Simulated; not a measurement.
# Ru2Sb2, PBEsol +U: a self-consistent calculation at fixed positions

Program: an electronic-structure code (development build), plane waves with its own PAW datasets. The cell is a known structure type with other elements put in, at an estimated volume. It was generated, and needn't be a real material.

## Input

Lengths are in Å, energies in eV and positions fractional. Keys for the starting density, mixing and convergence are left out.

```yaml
crystal:
  lattice:
    - [5.59484492, 2.79742246, 2.79742246]
    - [2.79742246, 5.59484492, 2.79742246]
    - [2.79742246, 2.79742246, 5.59484492]
  atoms:
    - { symbol: Ru, position: [0.0, 0.0, 0.0], spin: 5.0 }
    - { symbol: Ru, position: [0.5, 0.5, 0.5], spin: 5.0 }
    - { symbol: Sb, position: [0.25, 0.25, 0.25] }
    - { symbol: Sb, position: [0.75, 0.75, 0.75] }
kpoints:
  mp_grid: { grid: [5, 5, 5], shift: [0.5, 0.5, 0.5] }
magnetization:
  spin_polarized: true
scf:
  occupations: { method: fermi_dirac, width: 0.0122 }
hamiltonian:
  pseudopotentials: { kind: paw }
  xc: pbesol
  hubbard:
    projectors: all-electron-ortho-atomic
    sites: [{ species: Ru, l: d, u_eff: 3.66 }]
basis:
  ecutwfc: 420
```

## Result

- Free energy: -24441.1712 eV per cell, -6110.2928 eV per atom (its zero depends on the PAW datasets)
- Energy extrapolated to zero smearing: -24441.1708 eV per cell
- Valence electrons: 62
- k-points at the start of the run: 63 (the crystal's symmetry wasn't imposed)
- Spin: collinear
- Total spin moment of the cell: about 2.6 μB

Electrons near each atom are the smooth valence density's integral over a sphere (radii in Å: Ru 1.40, Sb 1.40). The spheres may overlap, only waves up to 11 Å⁻¹ are summed, and the values aren't ionic charges. The spin moments are the program's own, from other spheres that don't overlap.

| Atom | Electrons | Spin moment, μB |
|---|---|---|
| Ru 1 | 15.01 | 1.27 |
| Ru 2 | 15.01 | 1.28 |
| Sb 3 | 13.12 | -0.08 |
| Sb 4 | 13.12 | -0.08 |

Long-wave Fourier components of the smooth valence density, as its integral over the cell times exp(-iG·r), in electrons:

| h k l | d, Å | Re | Im |
|---|---|---|---|
| 0 0 1 | 3.374 | 0.07 | 0.00 |
| 0 1 0 | 3.374 | 0.07 | 0.00 |
| 1 0 0 | 3.374 | 0.07 | 0.00 |
| 1 1 0 | 3.230 | 1.96 | 0.00 |
| 0 1 1 | 3.230 | 1.86 | 0.00 |
| 1 0 1 | 3.230 | 1.86 | 0.00 |
| 2 2 2 | 3.230 | 1.95 | 0.00 |
| 1 2 1 | 2.797 | 34.7 | 0.00 |
| 2 1 1 | 2.797 | 34.7 | 0.00 |
| 1 1 2 | 2.797 | 34.6 | 0.00 |
| 1 2 2 | 2.567 | -0.13 | 0.00 |
| 2 1 2 | 2.567 | -0.13 | 0.00 |
| 2 2 3 | 2.154 | -0.21 | 0.00 |
| 3 3 3 | 2.154 | -0.13 | 0.00 |

This state isn't known to be the ground state.
